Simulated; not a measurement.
# MoKLa2F6, a composed functional: a self-consistent calculation at fixed positions

Program: an electronic-structure code (development build), plane waves with its own PAW datasets. The cell is a known structure type with other elements put in, at an estimated volume. It was generated, and needn't be a real material.

## Input

Lengths are in Å, energies in eV and positions fractional. Keys for the starting density, mixing and convergence are left out.

```yaml
crystal:
  lattice:
    - [0.0, 4.324749, 4.324749]
    - [4.324749, 0.0, 4.324749]
    - [4.324749, 4.324749, 0.0]
  atoms:
    - { symbol: Mo, position: [0.0, 0.0, 0.0] }
    - { symbol: K, position: [0.5, 0.5, 0.5] }
    - { symbol: La, position: [0.25, 0.25, 0.25] }
    - { symbol: La, position: [0.75, 0.75, 0.75] }
    - { symbol: F, position: [0.773, 0.227, 0.227] }
    - { symbol: F, position: [0.227, 0.773, 0.227] }
    - { symbol: F, position: [0.227, 0.773, 0.773] }
    - { symbol: F, position: [0.773, 0.227, 0.773] }
    - { symbol: F, position: [0.227, 0.227, 0.773] }
    - { symbol: F, position: [0.773, 0.773, 0.227] }
kpoints:
  mp_grid: { grid: [4, 4, 4], shift: [0.0, 0.0, 0.0] }
magnetization:
  spin_polarized: false
scf:
  occupations: { method: gaussian, width: 0.0117 }
  lower_state_search: "off"
hamiltonian:
  pseudopotentials: { kind: paw }
  xc:
    exchange: { pbe: { weight: 1.0, kappa: 0.938, mu: 0.2111 } }
    correlation: { pbe: { weight: 1.0, beta: 0.0678 } }
basis:
  ecutwfc: 420
```

## Result

- Free energy: -23825.8587 eV per cell, -2382.5859 eV per atom (its zero depends on the PAW datasets)
- Energy extrapolated to zero smearing: -23825.8585 eV per cell
- Valence electrons: 87
- k-points at the start of the run: 8
- Spin: not polarised

Electrons near each atom are the smooth valence density's integral over a sphere (radii in Å: Mo 1.40, K 1.40, La 1.40, F 0.96). The spheres may overlap, only waves up to 11 Å⁻¹ are summed, and the values aren't ionic charges.

| Atom | Electrons |
|---|---|
| Mo 1 | 13.64 |
| K 2 | 8.12 |
| La 3 | 8.21 |
| La 4 | 8.21 |
| F 5 | 6.75 |
| F 6 | 6.75 |
| F 7 | 6.75 |
| F 8 | 6.75 |
| F 9 | 6.75 |
| F 10 | 6.75 |

Long-wave Fourier components of the smooth valence density, as its integral over the cell times exp(-iG·r), in electrons:

| h k l | d, Å | Re | Im |
|---|---|---|---|
| 0 0 1 | 4.994 | 9.52 | 0.00 |
| 0 1 0 | 4.994 | 9.52 | 0.00 |
| 1 0 0 | 4.994 | 9.52 | 0.00 |
| 1 1 1 | 4.994 | 9.52 | 0.00 |
| 0 1 1 | 4.325 | 17.0 | 0.00 |
| 1 0 1 | 4.325 | 17.0 | 0.00 |
| 1 1 0 | 4.325 | 17.0 | 0.00 |
| 0 1 -1 | 3.058 | 11.3 | 0.00 |
| 1 0 -1 | 3.058 | 11.3 | 0.00 |
| 1 1 2 | 3.058 | 11.3 | 0.00 |
| 1 2 1 | 3.058 | 11.3 | 0.00 |
| 1 -1 0 | 3.058 | 11.3 | 0.00 |
| 2 1 1 | 3.058 | 11.3 | 0.00 |
| 0 1 2 | 2.608 | 0.92 | 0.00 |

This state isn't known to be the ground state.
